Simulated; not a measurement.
# As2Te4Sn, a composed functional: a self-consistent calculation at fixed positions

Program: an electronic-structure code (development build), plane waves with its own PAW datasets. The cell is a known structure type with other elements put in, at an estimated volume. It was generated, and needn't be a real material.

## Input

Lengths are in Å, energies in eV and positions fractional. Keys for the starting density, mixing and convergence are left out.

```yaml
crystal:
  lattice:
    - [4.214358, 0.0, 0.0]
    - [-2.107179, 3.649742, 0.0]
    - [-2.107179, 1.216581, 13.59155]
  atoms:
    - { symbol: As, position: [0.432, 0.568, 0.296] }
    - { symbol: As, position: [0.568, 0.432, 0.704] }
    - { symbol: Te, position: [0.146, 0.854, 0.438] }
    - { symbol: Te, position: [0.854, 0.146, 0.562] }
    - { symbol: Sn, position: [0.0, 0.0, 0.0] }
    - { symbol: Te, position: [0.284, 0.716, 0.852] }
    - { symbol: Te, position: [0.716, 0.284, 0.148] }
kpoints:
  mp_grid: { grid: [3, 3, 1], shift: [0, 0, 0] }
magnetization:
  spin_polarized: false
scf:
  occupations: { method: fermi_dirac }
hamiltonian:
  pseudopotentials: { kind: paw }
  xc:
    exchange: pbe
    correlation: pbe
    exx: [{ coeff: 0.382, omega: 1.083 }, { coeff: 0.075 }]
basis:
  ecutwfc: 420
```

## Result

The hybrid ran on the mesh above. Its free energy and density were then corrected to a 5×5×2 mesh, by adding the change that a PBE run showed between the two meshes.

- Free energy: -43686.2040 eV per cell, -6240.8863 eV per atom (its zero depends on the PAW datasets)
- Valence electrons: 108
- k-points at the start of the run: 4
- Spin: not polarised

Electrons near each atom are the smooth valence density's integral over a sphere (radii in Å: As 1.40, Te 1.40, Sn 1.40). The spheres may overlap, only waves up to 11 Å⁻¹ are summed, and the values aren't ionic charges.

| Atom | Electrons |
|---|---|
| As 1 | 13.56 |
| As 2 | 13.56 |
| Te 3 | 14.01 |
| Te 4 | 14.01 |
| Sn 5 | 12.02 |
| Te 6 | 13.99 |
| Te 7 | 13.99 |

Long-wave Fourier components of the smooth valence density, as its integral over the cell times exp(-iG·r), in electrons:

| h k l | d, Å | Re | Im |
|---|---|---|---|
| 0 0 1 | 13.592 | -4.93 | 0.00 |
| 0 0 2 | 6.796 | 1.39 | 0.00 |
| 0 0 3 | 4.530 | -3.40 | 0.00 |
| 0 1 0 | 3.635 | -2.33 | 0.00 |
| 1 0 0 | 3.635 | -2.33 | 0.00 |
| 1 -1 -1 | 3.635 | -2.34 | 0.00 |
| 0 1 1 | 3.593 | -1.37 | 0.00 |
| 1 0 -1 | 3.593 | -1.37 | 0.00 |
| 1 -1 0 | 3.593 | -1.36 | 0.00 |
| 0 1 -1 | 3.436 | 1.75 | 0.00 |
| 1 0 1 | 3.436 | 1.75 | 0.00 |
| 1 -1 -2 | 3.436 | 1.75 | 0.00 |
| 0 0 4 | 3.398 | 0.35 | 0.00 |
| 0 1 2 | 3.331 | -0.28 | 0.00 |

This state isn't known to be the ground state.
